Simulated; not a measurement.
# CrRb2F6, PBE +U: a self-consistent calculation at fixed positions

Program: an electronic-structure code (development build), plane waves with its own PAW datasets. The cell is strained, with displaced atoms. It was generated, and needn't be a real material.

## Input

Lengths are in Å, energies in eV and positions fractional. Keys for the starting density, mixing and convergence are left out.

```yaml
crystal:
  lattice:
    - [0.009465, 4.38992, 4.290488]
    - [4.3149, -0.023361, 4.323314]
    - [4.268893, 4.37674, 0.022646]
  atoms:
    - { symbol: Cr, position: [0.992855, 0.005203, 0.001088] }
    - { symbol: Rb, position: [0.245597, 0.251253, 0.256042] }
    - { symbol: Rb, position: [0.746859, 0.749385, 0.752371] }
    - { symbol: F, position: [0.801467, 0.20129, 0.198703] }
    - { symbol: F, position: [0.207014, 0.79646, 0.202136] }
    - { symbol: F, position: [0.200223, 0.799092, 0.798422] }
    - { symbol: F, position: [0.803225, 0.198985, 0.794978] }
    - { symbol: F, position: [0.196577, 0.205765, 0.795548] }
    - { symbol: F, position: [0.8004, 0.796086, 0.207496] }
kpoints:
  mp_grid: { grid: [4, 4, 4], shift: [0.0, 0.0, 0.0] }
magnetization:
  spin_polarized: true
scf:
  occupations: { method: fermi_dirac }
hamiltonian:
  pseudopotentials: { kind: paw }
  xc: pbe
  hubbard:
    projectors: all-electron-ortho-atomic
    sites:
      - { species: Cr, l: d, u_eff: 4.83 }
      - { species: F, l: p, u_eff: 0.0 }
    v: [{ species: [Cr, F], l: [d, p], v: 0.82, r_cut: 2.026 }]
basis:
  ecutwfc: 420
```

## Result

- Free energy: -14767.1086 eV per cell, -1640.7898 eV per atom (its zero depends on the PAW datasets)
- Energy extrapolated to zero smearing: -14767.1086 eV per cell
- Valence electrons: 74
- k-points at the start of the run: 36
- Spin: collinear
- Total spin moment of the cell: about 2.0 μB

Electrons near each atom are the smooth valence density's integral over a sphere (radii in Å: Cr 1.40, Rb 1.40, F 0.96). The spheres may overlap, only waves up to 11 Å⁻¹ are summed, and the values aren't ionic charges. The spin moments are the program's own, from other spheres that don't overlap.

| Atom | Electrons | Spin moment, μB |
|---|---|---|
| Cr 1 | 16.84 | 1.47 |
| Rb 2 | 7.44 | 0.00 |
| Rb 3 | 7.44 | 0.00 |
| F 4 | 6.80 | 0.01 |
| F 5 | 6.75 | 0.02 |
| F 6 | 6.76 | 0.00 |
| F 7 | 6.78 | 0.04 |
| F 8 | 6.77 | 0.00 |
| F 9 | 6.78 | 0.00 |

Long-wave Fourier components of the smooth valence density, as the integral over the cell of the density times exp(-iG·r), in electrons:

| h k l | d, Å | Re | Im |
|---|---|---|---|
| 0 1 0 | 5.034 | 22.9 | -0.29 |
| 1 1 1 | 4.998 | 23.5 | 0.01 |
| 1 0 0 | 4.982 | 23.6 | 0.34 |
| 0 0 1 | 4.962 | 22.6 | -0.03 |
| 1 0 1 | 4.395 | 13.7 | 0.74 |
| 1 1 0 | 4.295 | 14.1 | -0.47 |
| 0 1 1 | 4.287 | 14.2 | -0.07 |
| 1 -1 0 | 3.082 | 10.8 | 1.57 |
| 0 1 -1 | 3.075 | 10.4 | -0.23 |
| 2 1 1 | 3.068 | 10.9 | 0.94 |
| 1 1 2 | 3.056 | 10.5 | -0.56 |
| 1 2 1 | 3.054 | 10.8 | -0.15 |
| 1 0 -1 | 3.015 | 10.6 | 0.39 |
| 1 -1 1 | 2.650 | 5.79 | 0.93 |

This state isn't known to be the ground state.
